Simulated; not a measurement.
# La3Br3Si, a composed functional: a self-consistent calculation at fixed positions

Program: an electronic-structure code (development build), plane waves with its own PAW datasets. The cell is a known structure type with other elements put in, then strained and with its atoms displaced. It was generated, and needn't be a real material.

## Input

Lengths are in Å, energies in eV and positions fractional. Keys for the starting density, mixing and convergence are left out.

```yaml
crystal:
  lattice:
    - [6.041425, 0.168025, 0.10372]
    - [0.168025, 6.196131, 0.007382]
    - [0.10372, 0.007382, 6.168821]
  atoms:
    - { symbol: La, position: [0.524686, 0.566047, 0.946397] }
    - { symbol: La, position: [0.054885, 0.507527, 0.482241] }
    - { symbol: La, position: [0.542492, 0.999438, 0.466452] }
    - { symbol: Br, position: [0.553963, 0.021512, 0.03637] }
    - { symbol: Br, position: [0.048229, 0.497322, 0.05786] }
    - { symbol: Br, position: [0.946303, 0.049667, 0.548242] }
    - { symbol: Si, position: [0.504344, 0.486515, 0.507938] }
kpoints:
  mp_grid: { grid: [3, 3, 3], shift: [0.0, 0.5, 0.0] }
magnetization:
  spin_polarized: false
scf:
  occupations: { method: fermi_dirac, width: 0.0114 }
  lower_state_search: "off"
hamiltonian:
  pseudopotentials: { kind: paw }
  xc: { exchange: { slater: 0.41, rpw86: 0.59 }, correlation: pbe }
basis:
  ecutwfc: 420
```

## Result

- Free energy: -27442.0015 eV per cell, -3920.2859 eV per atom (its zero depends on the PAW datasets)
- Energy extrapolated to zero smearing: -27441.9998 eV per cell
- Valence electrons: 58
- k-points at the start of the run: 14
- Spin: not polarised

Electrons near each atom are the smooth valence density's integral over a sphere (radii in Å: La 1.40, Br 1.40, Si 1.40). The spheres may overlap, only waves up to 11 Å⁻¹ are summed, and the values aren't ionic charges.

| Atom | Electrons |
|---|---|
| La 1 | 8.24 |
| La 2 | 8.32 |
| La 3 | 8.36 |
| Br 4 | 6.19 |
| Br 5 | 6.19 |
| Br 6 | 6.22 |
| Si 7 | 3.33 |

Long-wave Fourier components of the smooth valence density, as its integral over the cell times exp(-iG·r), in electrons:

| h k l | d, Å | Re | Im |
|---|---|---|---|
| 0 1 0 | 6.189 | -5.49 | 0.94 |
| 0 0 1 | 6.166 | -6.41 | -1.38 |
| 1 0 0 | 6.032 | -6.18 | 2.82 |
| 1 1 0 | 4.443 | -8.38 | 4.42 |
| 1 0 1 | 4.387 | -8.62 | -0.82 |
| 0 1 1 | 4.370 | -7.65 | 2.20 |
| 0 1 -1 | 4.366 | -6.42 | 3.78 |
| 1 0 -1 | 4.241 | -6.77 | 0.94 |
| 1 -1 0 | 4.206 | -8.63 | 10.0 |
| 1 1 1 | 3.650 | 4.17 | 2.89 |
| 1 1 -1 | 3.562 | -0.27 | -9.81 |
| 1 -1 1 | 3.512 | 3.07 | 4.55 |
| 1 -1 -1 | 3.438 | 3.07 | -7.84 |
| 0 2 0 | 3.095 | 20.8 | -5.82 |

This state isn't known to be the ground state.
